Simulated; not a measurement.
# Y2I4Be, r2SCAN: a self-consistent calculation at fixed positions

Program: an electronic-structure code (development build), plane waves with its own PAW datasets. The cell is a crystal's, with a point defect. It was generated, and needn't be a real material.

## Input

Lengths are in Å, energies in eV and positions fractional. Keys for the starting density, mixing and convergence are left out.

```yaml
crystal:
  lattice:
    - [5.569174, -0.00488, -1.9e-05]
    - [-2.788813, 4.825353, 0.00029]
    - [-2.9e-05, 0.00048, 8.21743]
  atoms:
    - { symbol: "Y", position: [0.990953, 0.986778, 0.995389] }
    - { symbol: "Y", position: [0.015682, 0.00373, 0.498125] }
    - { symbol: I, position: [0.309869, 0.665966, 0.2494] }
    - { symbol: I, position: [0.346385, 0.654275, 0.744737] }
    - { symbol: I, position: [0.668186, 0.342839, 0.25611] }
    - { symbol: I, position: [0.65579, 0.32445, 0.748776] }
    - { symbol: Be, position: [0.460204, 0.568563, 0.497192] }
kpoints:
  mp_grid: { grid: [4, 4, 3], shift: [0.0, 0.0, 0.0] }
magnetization:
  spin_polarized: false
scf:
  occupations: { method: fermi_dirac }
  lower_state_search: "off"
hamiltonian:
  pseudopotentials: { kind: paw }
  xc: r2scan
basis:
  ecutwfc: 500
```

## Result

- Free energy: -37923.7482 eV per cell, -5417.6783 eV per atom (its zero depends on the PAW datasets)
- Energy extrapolated to zero smearing: -37923.6755 eV per cell
- Valence electrons: 92
- k-points at the start of the run: 26
- Spin: not polarised

Electrons near each atom are the smooth valence density's integral over a sphere (radii in Å: Y 1.40, I 1.40, Be 1.31). The spheres may overlap, only waves up to 11 Å⁻¹ are summed, and the values aren't ionic charges.

| Atom | Electrons |
|---|---|
| Y 1 | 8.63 |
| Y 2 | 8.72 |
| I 3 | 15.17 |
| I 4 | 15.20 |
| I 5 | 15.13 |
| I 6 | 15.13 |
| Be 7 | 1.99 |

Long-wave Fourier components of the smooth valence density, as its integral over the cell times exp(-iG·r), in electrons:

| h k l | d, Å | Re | Im |
|---|---|---|---|
| 0 0 1 | 8.217 | -2.98 | 0.14 |
| 1 -1 0 | 4.827 | -9.63 | -0.64 |
| 0 1 0 | 4.823 | -13.9 | 0.33 |
| 1 0 0 | 4.819 | -12.9 | -1.17 |
| 1 -1 -1 | 4.162 | 1.46 | -3.17 |
| 1 -1 1 | 4.162 | -2.70 | 2.82 |
| 0 1 1 | 4.160 | 2.66 | 1.09 |
| 0 1 -1 | 4.159 | 0.18 | -0.15 |
| 1 0 1 | 4.157 | 0.65 | -2.11 |
| 1 0 -1 | 4.157 | 2.42 | 4.34 |
| 0 0 2 | 4.109 | -35.9 | 0.45 |
| 1 -1 -2 | 3.129 | 30.0 | -0.14 |
| 1 -1 2 | 3.129 | 32.6 | 0.78 |
| 0 1 2 | 3.128 | 32.8 | 1.44 |

This state isn't known to be the ground state.
